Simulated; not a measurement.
# K2PtCl6, r2SCAN: a self-consistent calculation at fixed positions

Program: an electronic-structure code (development build), plane waves with its own PAW datasets. The cell matches entry 2105518 of the Crystallography Open Database, at 0.970 times its volume per atom.

## Input

Lengths are in Å, energies in eV and positions fractional. Keys for the starting density, mixing and convergence are left out.

```yaml
crystal:
  lattice:
    - [0.0, 4.77924374, 4.77924374]
    - [4.77924374, 0.0, 4.77924374]
    - [4.77924374, 4.77924374, 0.0]
  atoms:
    - { symbol: K, position: [0.25, 0.25, 0.25] }
    - { symbol: K, position: [0.75, 0.75, 0.75] }
    - { symbol: Pt, position: [0.0, 0.0, 0.0] }
    - { symbol: Cl, position: [0.76027, 0.23973, 0.23973] }
    - { symbol: Cl, position: [0.23973, 0.76027, 0.23973] }
    - { symbol: Cl, position: [0.23973, 0.76027, 0.76027] }
    - { symbol: Cl, position: [0.76027, 0.23973, 0.76027] }
    - { symbol: Cl, position: [0.23973, 0.23973, 0.76027] }
    - { symbol: Cl, position: [0.76027, 0.76027, 0.23973] }
kpoints:
  mp_grid: { grid: [3, 3, 3], shift: [0.0, 0.0, 0.0] }
magnetization:
  spin_polarized: false
scf:
  occupations: { method: fermi_dirac }
  lower_state_search: "off"
hamiltonian:
  pseudopotentials: { kind: paw }
  xc: r2scan
basis:
  ecutwfc: 500
```

## Result

- Free energy: -22135.8675 eV per cell, -2459.5408 eV per atom (its zero depends on the PAW datasets)
- Energy extrapolated to zero smearing: -22135.8675 eV per cell
- Valence electrons: 78
- k-points at the start of the run: 4
- Spin: not polarised

Electrons near each atom are the smooth valence density's integral over a sphere (radii in Å: K 1.40, Pt 1.40, Cl 1.28). The spheres may overlap, only waves up to 11 Å⁻¹ are summed, and the values aren't ionic charges.

| Atom | Electrons |
|---|---|
| K 1 | 7.80 |
| K 2 | 7.80 |
| Pt 3 | 17.33 |
| Cl 4 | 6.28 |
| Cl 5 | 6.28 |
| Cl 6 | 6.28 |
| Cl 7 | 6.28 |
| Cl 8 | 6.28 |
| Cl 9 | 6.28 |

Long-wave Fourier components of the smooth valence density, as its integral over the cell times exp(-iG·r), in electrons:

| h k l | d, Å | Re | Im |
|---|---|---|---|
| 0 0 1 | 5.519 | 17.4 | 0.00 |
| 0 1 0 | 5.519 | 17.4 | 0.00 |
| 1 0 0 | 5.519 | 17.4 | 0.00 |
| 1 1 1 | 5.519 | 17.4 | 0.00 |
| 0 1 1 | 4.779 | 11.4 | 0.00 |
| 1 0 1 | 4.779 | 11.4 | 0.00 |
| 1 1 0 | 4.779 | 11.4 | 0.00 |
| 0 1 -1 | 3.379 | 14.7 | 0.00 |
| 1 0 -1 | 3.379 | 14.7 | 0.00 |
| 1 1 2 | 3.379 | 14.7 | 0.00 |
| 1 2 1 | 3.379 | 14.7 | 0.00 |
| 1 -1 0 | 3.379 | 14.7 | 0.00 |
| 2 1 1 | 3.379 | 14.7 | 0.00 |
| 0 1 2 | 2.882 | 9.92 | 0.00 |

This state isn't known to be the ground state.
